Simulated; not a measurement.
# BiKS2, a composed functional: a self-consistent calculation at fixed positions

Program: an electronic-structure code (development build), plane waves with its own PAW datasets. The cell is a known structure type with other elements put in, then strained and with its atoms displaced. It was generated, and needn't be a real material.

## Input

Lengths are in Å, energies in eV and positions fractional. Keys for the starting density, mixing and convergence are left out.

```yaml
crystal:
  lattice:
    - [4.242249, -0.017272, 0.017175]
    - [-2.136083, 3.696887, -0.034921]
    - [-2.095194, 1.183315, 7.662397]
  atoms:
    - { symbol: Bi, position: [0.471708, 0.485769, 0.503575] }
    - { symbol: K, position: [0.017743, 0.996886, 0.006015] }
    - { symbol: S, position: [0.238766, 0.743883, 0.729956] }
    - { symbol: S, position: [0.749614, 0.215452, 0.281041] }
kpoints:
  mp_grid: { grid: [3, 3, 1], shift: [0, 0, 0] }
magnetization:
  spin_polarized: false
scf:
  occupations: { method: gaussian, width: 0.0581 }
hamiltonian:
  pseudopotentials: { kind: paw }
  xc:
    exchange: pbe
    correlation: pbe
    exx: { coeff: 0.497, omega: 0.134 }
basis:
  ecutwfc: 420
```

## Result

The hybrid ran on the mesh above. Its free energy and density were then corrected to a 5×5×3 mesh, by adding the change that a PBE run showed between the two meshes.

- Free energy: -15752.7055 eV per cell, -3938.1764 eV per atom (its zero depends on the PAW datasets)
- Valence electrons: 36
- k-points at the start of the run: 5
- Spin: not polarised

Electrons near each atom are the smooth valence density's integral over a sphere (radii in Å: Bi 1.40, K 1.40, S 1.32). The spheres may overlap, only waves up to 11 Å⁻¹ are summed, and the values aren't ionic charges.

| Atom | Electrons |
|---|---|
| Bi 1 | 12.39 |
| K 2 | 7.83 |
| S 3 | 5.21 |
| S 4 | 5.22 |

Long-wave Fourier components of the smooth valence density, as the integral over the cell of the density times exp(-iG·r), in electrons:

| h k l | d, Å | Re | Im |
|---|---|---|---|
| 0 0 1 | 7.679 | -6.96 | 0.06 |
| 0 0 2 | 3.840 | 8.54 | -0.40 |
| 0 1 0 | 3.650 | -2.71 | -0.64 |
| 1 -1 -1 | 3.636 | -3.07 | -1.55 |
| 1 0 0 | 3.619 | -3.00 | -2.24 |
| 1 -1 0 | 3.529 | 7.99 | 0.66 |
| 0 1 1 | 3.498 | 8.01 | -0.13 |
| 1 0 -1 | 3.492 | 7.87 | 0.89 |
| 0 1 -1 | 3.126 | 18.8 | 2.11 |
| 1 0 1 | 3.091 | 18.6 | 0.47 |
| 1 -1 -2 | 3.087 | 18.6 | 0.63 |
| 1 -1 1 | 2.900 | -1.31 | -1.49 |
| 1 0 -2 | 2.868 | -1.05 | -1.67 |
| 0 1 2 | 2.859 | -1.47 | -0.54 |

This state isn't known to be the ground state.
